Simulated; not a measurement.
# H6O4Li2, r2SCAN: a self-consistent calculation at fixed positions

Program: an electronic-structure code (development build), plane waves with its own PAW datasets. The cell is strained, with displaced atoms. It was generated, and needn't be a real material.

## Input

Lengths are in Å, energies in eV and positions fractional. Keys for the starting density, mixing and convergence are left out.

```yaml
crystal:
  lattice:
    - [3.68346, 4.092373, 0.213935]
    - [3.779787, -4.178321, 0.093747]
    - [0.995818, -0.05644, -3.010598]
  atoms:
    - { symbol: H, position: [0.219418, 0.987021, 0.001026] }
    - { symbol: H, position: [0.019599, 0.749278, 0.980277] }
    - { symbol: H, position: [0.786437, 0.985912, 0.01382] }
    - { symbol: H, position: [0.97073, 0.223341, 0.027268] }
    - { symbol: O, position: [0.209112, 0.810194, 0.027634] }
    - { symbol: O, position: [0.819524, 0.216119, 0.971428] }
    - { symbol: Li, position: [0.357253, 0.658306, 0.488916] }
    - { symbol: Li, position: [0.662388, 0.35197, 0.521538] }
    - { symbol: H, position: [0.245178, 0.238, 0.361469] }
    - { symbol: H, position: [0.766057, 0.748899, 0.639396] }
    - { symbol: O, position: [0.286482, 0.305701, 0.614287] }
    - { symbol: O, position: [0.717893, 0.731611, 0.384897] }
kpoints:
  mp_grid: { grid: [4, 4, 6], shift: [0.0, 0.5, 0.0] }
magnetization:
  spin_polarized: false
scf:
  occupations: { method: methfessel_paxton, width: 0.0917 }
  lower_state_search: "off"
hamiltonian:
  pseudopotentials: { kind: paw }
  xc: r2scan
basis:
  ecutwfc: 500
```

## Result

- Free energy: -2783.4326 eV per cell, -231.9527 eV per atom (its zero depends on the PAW datasets)
- Energy extrapolated to zero smearing: -2783.4326 eV per cell
- Valence electrons: 36
- k-points at the start of the run: 48
- Spin: not polarised

Electrons near each atom are the smooth valence density's integral over a sphere (radii in Å: H 0.66, O 0.95, Li 1.40). The spheres may overlap, only waves up to 11 Å⁻¹ are summed, and the values aren't ionic charges.

| Atom | Electrons |
|---|---|
| H 1 | 1.02 |
| H 2 | 0.75 |
| H 3 | 0.58 |
| H 4 | 1.33 |
| O 5 | 5.94 |
| O 6 | 5.97 |
| Li 7 | 3.65 |
| Li 8 | 3.42 |
| H 9 | 0.98 |
| H 10 | 1.23 |
| O 11 | 5.82 |
| O 12 | 5.91 |

Long-wave Fourier components of the smooth valence density, as its integral over the cell times exp(-iG·r), in electrons:

| h k l | d, Å | Re | Im |
|---|---|---|---|
| 0 1 0 | 5.458 | -0.46 | 0.15 |
| 1 0 0 | 5.386 | 0.45 | -0.14 |
| 1 -1 0 | 4.133 | 2.11 | 1.15 |
| 1 1 0 | 3.591 | 4.26 | -0.86 |
| 0 0 1 | 3.048 | -0.61 | 0.04 |
| 0 1 1 | 2.965 | 14.2 | -1.35 |
| 1 0 1 | 2.893 | 11.0 | -0.34 |
| 0 2 0 | 2.729 | -16.6 | 2.95 |
| 1 1 1 | 2.721 | 9.14 | -1.44 |
| 2 0 0 | 2.693 | -16.1 | 1.69 |
| 1 -2 0 | 2.584 | -5.89 | -0.88 |
| 2 -1 0 | 2.561 | -5.91 | 0.32 |
| 1 -1 -1 | 2.489 | -11.0 | -0.47 |
| 1 0 -1 | 2.464 | 3.78 | -0.35 |

This state isn't known to be the ground state.
